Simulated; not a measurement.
# Nb3Ge3Mn3, PBE with spin-orbit coupling: a self-consistent calculation at fixed positions

Program: an electronic-structure code (development build), plane waves with its own PAW datasets. The cell is a crystal's, with a point defect. It was generated, and needn't be a real material.

## Input

Lengths are in Å, energies in eV and positions fractional. Keys for the starting density, mixing and convergence are left out.

```yaml
crystal:
  lattice:
    - [6.637869, 0.222403, 0.008128]
    - [-3.126328, 5.636381, -0.075247]
    - [0.004512, -0.045634, 3.523031]
  atoms:
    - { symbol: Nb, position: [0.598163, 0.063659, 0.515289] }
    - { symbol: Nb, position: [0.425652, 0.409028, 0.452349] }
    - { symbol: Nb, position: [0.981659, 0.597266, 0.512293] }
    - { symbol: Ge, position: [0.246316, 0.994318, 0.967508] }
    - { symbol: Mn, position: [0.717496, 0.714967, 0.013813] }
    - { symbol: Mn, position: [0.99938, 0.269193, 0.061632] }
    - { symbol: Mn, position: [0.334967, 0.656471, 0.989161] }
    - { symbol: Ge, position: [0.676191, 0.332709, 0.982635] }
    - { symbol: Ge, position: [0.008999, 0.017511, 0.519673] }
kpoints:
  mp_grid: { grid: [3, 3, 5], shift: [0.0, 0.5, 0.5] }
magnetization:
  noncollinear: true
  spin_orbit: true
scf:
  occupations: { method: fermi_dirac, width: 0.0151 }
hamiltonian:
  pseudopotentials: { kind: paw_fr }
  xc: pbe
basis:
  ecutwfc: 420
```

## Result

- Free energy: -38239.6514 eV per cell, -4248.8502 eV per atom (its zero depends on the PAW datasets)
- Energy extrapolated to zero smearing: -38239.6474 eV per cell
- Valence electrons: 126
- k-points at the start of the run: 23
- Spin: spinor wavefunctions, with every site's spin moment under 0.01 μB

Electrons near each atom are the smooth valence density's integral over a sphere (radii in Å: Nb 1.40, Ge 1.40, Mn 1.40). The spheres may overlap, only waves up to 11 Å⁻¹ are summed, and the values aren't ionic charges.

| Atom | Electrons |
|---|---|
| Nb 1 | 11.59 |
| Nb 2 | 11.50 |
| Nb 3 | 11.43 |
| Ge 4 | 13.38 |
| Mn 5 | 14.79 |
| Mn 6 | 14.85 |
| Mn 7 | 14.80 |
| Ge 8 | 14.11 |
| Ge 9 | 13.56 |

Long-wave Fourier components of the smooth valence density, as its integral over the cell times exp(-iG·r), in electrons:

| h k l | d, Å | Re | Im |
|---|---|---|---|
| 1 0 0 | 5.912 | 3.30 | 2.35 |
| 0 1 0 | 5.737 | -1.41 | -4.59 |
| 1 -1 0 | 5.579 | 3.46 | -2.66 |
| 0 0 1 | 3.522 | 20.1 | -0.94 |
| 1 1 0 | 3.413 | 14.0 | -10.9 |
| 2 -1 0 | 3.313 | 10.8 | 5.65 |
| 1 -2 0 | 3.220 | 5.91 | -13.6 |
| 1 0 -1 | 3.039 | -8.11 | 0.76 |
| 0 1 -1 | 3.036 | -5.58 | -0.27 |
| 1 0 1 | 3.013 | -5.61 | -2.43 |
| 1 -1 1 | 2.999 | 0.85 | 1.34 |
| 0 1 1 | 2.968 | -13.1 | 9.25 |
| 1 -1 -1 | 2.958 | -11.3 | 7.64 |
| 2 0 0 | 2.956 | 2.76 | -3.72 |

A later search on this cell and these settings reached a state 66 meV per atom lower, so the state above isn't the ground state.
